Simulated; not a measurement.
# Gd2Rh2Si4, PBE: a self-consistent calculation at fixed positions

Program: an electronic-structure code (development build), plane waves with its own PAW datasets. The cell is a known structure type with other elements put in, then strained and with its atoms displaced. It was generated, and needn't be a real material.

## Input

Lengths are in Å, energies in eV and positions fractional. Keys for the starting density, mixing and convergence are left out.

```yaml
crystal:
  lattice:
    - [4.205428, -0.025904, 0.034439]
    - [2.153212, -8.156479, 0.080293]
    - [-0.034037, 0.031978, -4.119539]
  atoms:
    - { symbol: Gd, position: [0.148271, 0.754449, 0.765552] }
    - { symbol: Gd, position: [0.837293, 0.189892, 0.193894] }
    - { symbol: Rh, position: [0.199296, 0.391607, 0.759396] }
    - { symbol: Rh, position: [0.610524, 0.635883, 0.273878] }
    - { symbol: Si, position: [0.730131, 0.45323, 0.741897] }
    - { symbol: Si, position: [0.228707, 0.522466, 0.207278] }
    - { symbol: Si, position: [0.45349, 0.081373, 0.732996] }
    - { symbol: Si, position: [0.489375, 0.941997, 0.219418] }
kpoints:
  mp_grid: { grid: [5, 3, 5], shift: [0.5, 0.0, 0.0] }
magnetization:
  spin_polarized: false
scf:
  occupations: { method: fermi_dirac }
  lower_state_search: "off"
hamiltonian:
  pseudopotentials: { kind: paw }
  xc: pbe
basis:
  ecutwfc: 420
```

## Result

- Free energy: -34002.7093 eV per cell, -4250.3387 eV per atom (its zero depends on the PAW datasets)
- Energy extrapolated to zero smearing: -34001.8946 eV per cell
- Valence electrons: 86
- k-points at the start of the run: 38
- Spin: not polarised

Electrons near each atom are the smooth valence density's integral over a sphere (radii in Å: Gd 1.40, Rh 1.40, Si 1.40). The spheres may overlap, only waves up to 11 Å⁻¹ are summed, and the values aren't ionic charges.

| Atom | Electrons |
|---|---|
| Gd 1 | 15.99 |
| Gd 2 | 15.95 |
| Rh 3 | 17.10 |
| Rh 4 | 16.76 |
| Si 5 | 4.71 |
| Si 6 | 4.43 |
| Si 7 | 3.50 |
| Si 8 | 3.54 |

Long-wave Fourier components of the smooth valence density, as its integral over the cell times exp(-iG·r), in electrons:

| h k l | d, Å | Re | Im |
|---|---|---|---|
| 0 1 0 | 8.142 | -16.7 | 2.17 |
| 0 0 1 | 4.119 | 5.34 | 0.95 |
| 1 1 0 | 4.083 | 9.91 | -0.96 |
| 0 2 0 | 4.071 | -15.4 | -8.29 |
| 1 0 0 | 4.059 | 4.70 | -4.17 |
| 0 1 -1 | 3.698 | 5.63 | 1.29 |
| 0 1 1 | 3.653 | -1.58 | -9.90 |
| 1 2 0 | 3.344 | 13.0 | 7.21 |
| 1 -1 0 | 3.305 | -3.35 | 14.2 |
| 1 1 -1 | 2.929 | 25.9 | 12.1 |
| 0 2 -1 | 2.918 | 24.0 | -0.17 |
| 1 0 -1 | 2.909 | -27.3 | -11.9 |
| 1 0 1 | 2.874 | 34.6 | 12.4 |
| 0 2 1 | 2.873 | -29.6 | 0.04 |

This state isn't known to be the ground state.
